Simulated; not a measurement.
# SiB2O5CuC, r2SCAN: a self-consistent calculation at fixed positions

Program: an electronic-structure code (development build), plane waves with its own PAW datasets. The cell is a crystal's, with a point defect. It was generated, and needn't be a real material.

## Input

Lengths are in Å, energies in eV and positions fractional. Keys for the starting density, mixing and convergence are left out.

```yaml
crystal:
  lattice:
    - [3.081012, 4.354545, -0.000166]
    - [3.081565, -4.354936, 0.000108]
    - [0.403649, 9.2e-05, -3.752083]
  atoms:
    - { symbol: Si, position: [0.02515, 0.983749, 0.030216] }
    - { symbol: B, position: [0.490156, 0.869461, 0.634441] }
    - { symbol: B, position: [0.135988, 0.512201, 0.375246] }
    - { symbol: O, position: [0.210392, 0.75893, 0.478319] }
    - { symbol: O, position: [0.534363, 0.087207, 0.747851] }
    - { symbol: O, position: [0.908956, 0.459132, 0.26465] }
    - { symbol: O, position: [0.639163, 0.763778, 0.521958] }
    - { symbol: O, position: [0.203983, 0.344476, 0.49156] }
    - { symbol: Cu, position: [0.631294, 0.413863, 0.47902] }
    - { symbol: C, position: [0.228336, 0.436984, 0.886185] }
kpoints:
  mp_grid: { grid: [4, 4, 5], shift: [0.0, 0.0, 0.5] }
magnetization:
  spin_polarized: false
scf:
  occupations: { method: fermi_dirac }
  lower_state_search: "off"
hamiltonian:
  pseudopotentials: { kind: paw }
  xc: r2scan
basis:
  ecutwfc: 500
```

## Result

- Free energy: -10665.9216 eV per cell, -1066.5922 eV per atom (its zero depends on the PAW datasets)
- Energy extrapolated to zero smearing: -10665.8514 eV per cell
- Valence electrons: 63
- k-points at the start of the run: 42
- Spin: not polarised

Electrons near each atom are the smooth valence density's integral over a sphere (radii in Å: Si 1.40, B 1.15, O 0.95, Cu 1.40, C 1.06). The spheres may overlap, only waves up to 11 Å⁻¹ are summed, and the values aren't ionic charges.

| Atom | Electrons |
|---|---|
| Si 1 | 2.54 |
| B 2 | 6.50 |
| B 3 | 7.52 |
| O 4 | 6.00 |
| O 5 | 6.05 |
| O 6 | 6.20 |
| O 7 | 6.08 |
| O 8 | 6.18 |
| Cu 9 | 20.18 |
| C 10 | 3.51 |

Long-wave Fourier components of the smooth valence density, as its integral over the cell times exp(-iG·r), in electrons:

| h k l | d, Å | Re | Im |
|---|---|---|---|
| 0 1 0 | 5.012 | -18.7 | -5.85 |
| 1 0 0 | 5.011 | -10.9 | 5.18 |
| 1 -1 0 | 4.355 | -4.72 | -8.30 |
| 0 0 1 | 3.752 | -29.6 | -0.77 |
| 0 1 1 | 3.138 | 14.4 | 11.3 |
| 1 0 1 | 3.138 | 13.9 | -16.2 |
| 1 1 0 | 3.064 | 2.24 | -2.71 |
| 0 1 -1 | 2.885 | 13.8 | -8.81 |
| 1 0 -1 | 2.885 | 8.76 | 2.03 |
| 1 -1 1 | 2.843 | -5.23 | 9.72 |
| 1 -1 -1 | 2.842 | 1.62 | 8.39 |
| 1 -2 0 | 2.624 | 3.72 | 10.1 |
| 2 -1 0 | 2.623 | 10.1 | 10.4 |
| 1 1 1 | 2.508 | -14.3 | 2.06 |

This state isn't known to be the ground state.
